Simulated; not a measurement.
# O4H8, r2SCAN: a self-consistent calculation at fixed positions

Program: an electronic-structure code (development build), plane waves with its own PAW datasets. The cell is a slab in vacuum. It was generated, and needn't be a real material.

## Input

Lengths are in Å, energies in eV and positions fractional. Keys for the starting density, mixing and convergence are left out.

```yaml
crystal:
  lattice:
    - [5.577252, 0.0, 0.0]
    - [-0.012075, 4.511931, 0.0]
    - [0.0, 0.0, 19.66425273]
  atoms:
    - { symbol: O, position: [0.823916, 0.121669, 0.49866945] }
    - { symbol: O, position: [0.322209, 0.208474, 0.566369] }
    - { symbol: O, position: [0.180388, 0.710762, 0.49842457] }
    - { symbol: O, position: [0.678708, 0.620678, 0.56774355] }
    - { symbol: H, position: [0.003907, 0.913582, 0.5010302] }
    - { symbol: H, position: [0.499284, 0.419067, 0.56442721] }
    - { symbol: H, position: [0.751372, 0.161133, 0.4340691] }
    - { symbol: H, position: [0.255023, 0.660846, 0.43225645] }
    - { symbol: H, position: [0.745196, 0.373025, 0.53233509] }
    - { symbol: H, position: [0.252445, 0.950904, 0.53359486] }
    - { symbol: H, position: [0.251108, 0.452968, 0.53192568] }
    - { symbol: H, position: [0.748927, 0.862886, 0.53245179] }
kpoints:
  mp_grid: { grid: [3, 4, 1], shift: [0.0, 0.0, 0.0] }
magnetization:
  spin_polarized: false
scf:
  occupations: { method: cold, width: 0.0604 }
  lower_state_search: "off"
hamiltonian:
  pseudopotentials: { kind: paw }
  xc: r2scan
efield:
  axis: 3
  dipole_correction: true
basis:
  ecutwfc: 500
```

## Result

- Free energy: -2392.4939 eV per cell, -199.3745 eV per atom (its zero depends on the PAW datasets)
- Energy extrapolated to zero smearing: -2392.4939 eV per cell
- Valence electrons: 32
- k-points at the start of the run: 7
- Spin: not polarised

Electrons near each atom are the smooth valence density's integral over a sphere (radii in Å: O 0.95, H 0.66). The spheres may overlap, only waves up to 11 Å⁻¹ are summed, and the values aren't ionic charges.

| Atom | Electrons |
|---|---|
| O 1 | 5.59 |
| O 2 | 5.58 |
| O 3 | 5.60 |
| O 4 | 5.59 |
| H 5 | 0.58 |
| H 6 | 0.59 |
| H 7 | 0.51 |
| H 8 | 0.48 |
| H 9 | 0.57 |
| H 10 | 0.58 |
| H 11 | 0.58 |
| H 12 | 0.57 |

Long-wave Fourier components of the smooth valence density, as its integral over the cell times exp(-iG·r), in electrons:

| h k l | d, Å | Re | Im |
|---|---|---|---|
| 0 0 1 | 19.664 | -30.3 | 5.39 |
| 0 0 2 | 9.832 | 25.7 | -9.62 |
| 0 0 3 | 6.555 | -19.2 | 11.8 |
| 1 0 0 | 5.577 | -0.15 | -0.07 |
| 1 0 1 | 5.366 | -0.39 | -2.28 |
| 1 0 -1 | 5.366 | -0.28 | 2.45 |
| 0 0 4 | 4.916 | 12.2 | -11.8 |
| 1 0 2 | 4.851 | 1.73 | 4.11 |
| 1 0 -2 | 4.851 | 1.56 | -4.34 |
| 0 1 0 | 4.512 | -0.08 | -0.04 |
| 0 1 1 | 4.398 | 0.55 | -1.43 |
| 0 1 -1 | 4.398 | -0.94 | 1.23 |
| 1 0 3 | 4.248 | -3.51 | -5.04 |
| 1 0 -3 | 4.248 | -3.38 | 5.36 |

This state isn't known to be the ground state.
